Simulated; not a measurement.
# CuCoP2O7, PBE: a self-consistent calculation at fixed positions

Program: an electronic-structure code (development build), plane waves with its own PAW datasets. The cell is strained, with displaced atoms. It was generated, and needn't be a real material.

## Input

Lengths are in Å, energies in eV and positions fractional. Keys for the starting density, mixing and convergence are left out.

```yaml
crystal:
  lattice:
    - [1.647645, -4.152448, -0.13328]
    - [2.697297, 2.283212, 4.136466]
    - [-2.693798, -2.025256, 4.019834]
  atoms:
    - { symbol: Cu, position: [0.731794, 0.919991, 0.539084] }
    - { symbol: Co, position: [0.718463, 0.271573, 0.920576] }
    - { symbol: P, position: [0.322604, 0.41021, 0.420022] }
    - { symbol: P, position: [0.119636, 0.805679, 0.031836] }
    - { symbol: O, position: [0.992724, 0.270082, 0.610853] }
    - { symbol: O, position: [0.451908, 0.252029, 0.277086] }
    - { symbol: O, position: [0.515414, 0.539287, 0.560131] }
    - { symbol: O, position: [0.243462, 0.533849, 0.154099] }
    - { symbol: O, position: [0.44605, 0.003775, 0.842618] }
    - { symbol: O, position: [0.971567, 0.663766, 0.857749] }
    - { symbol: O, position: [0.956062, 0.98572, 0.154293] }
kpoints:
  mp_grid: { grid: [4, 4, 4], shift: [0.5, 0.0, 0.5] }
magnetization:
  spin_polarized: false
scf:
  occupations: { method: fermi_dirac }
  lower_state_search: "off"
hamiltonian:
  pseudopotentials: { kind: paw }
  xc: pbe
basis:
  ecutwfc: 420
```

## Result

- Free energy: -17230.0972 eV per cell, -1566.3725 eV per atom (its zero depends on the PAW datasets)
- Energy extrapolated to zero smearing: -17229.9396 eV per cell
- Valence electrons: 88
- k-points at the start of the run: 32
- Spin: not polarised

Electrons near each atom are the smooth valence density's integral over a sphere (radii in Å: Cu 1.40, Co 1.39, P 1.39, O 0.95). The spheres may overlap, only waves up to 11 Å⁻¹ are summed, and the values aren't ionic charges.

| Atom | Electrons |
|---|---|
| Cu 1 | 18.43 |
| Co 2 | 16.87 |
| P 3 | 11.21 |
| P 4 | 9.02 |
| O 5 | 5.87 |
| O 6 | 6.07 |
| O 7 | 6.09 |
| O 8 | 5.93 |
| O 9 | 5.81 |
| O 10 | 5.99 |
| O 11 | 5.86 |

Long-wave Fourier components of the smooth valence density, as its integral over the cell times exp(-iG·r), in electrons:

| h k l | d, Å | Re | Im |
|---|---|---|---|
| 0 1 0 | 5.180 | 7.93 | -8.75 |
| 0 0 1 | 5.076 | -0.70 | 9.10 |
| 1 0 0 | 4.268 | -3.47 | 20.6 |
| 0 1 1 | 4.072 | -6.10 | -5.66 |
| 1 -1 0 | 3.818 | -2.89 | 9.39 |
| 1 0 1 | 3.629 | -8.57 | -5.52 |
| 0 1 -1 | 3.300 | -6.61 | -12.0 |
| 1 -1 1 | 3.080 | -22.6 | -35.6 |
| 1 -1 -1 | 3.024 | -23.0 | -10.1 |
| 1 0 -1 | 2.995 | 19.5 | -5.85 |
| 1 1 0 | 2.940 | 5.42 | 20.9 |
| 1 1 1 | 2.875 | 23.6 | -6.00 |
| 0 2 0 | 2.590 | 1.17 | 10.6 |
| 0 0 2 | 2.538 | 14.1 | -1.36 |

This state isn't known to be the ground state.
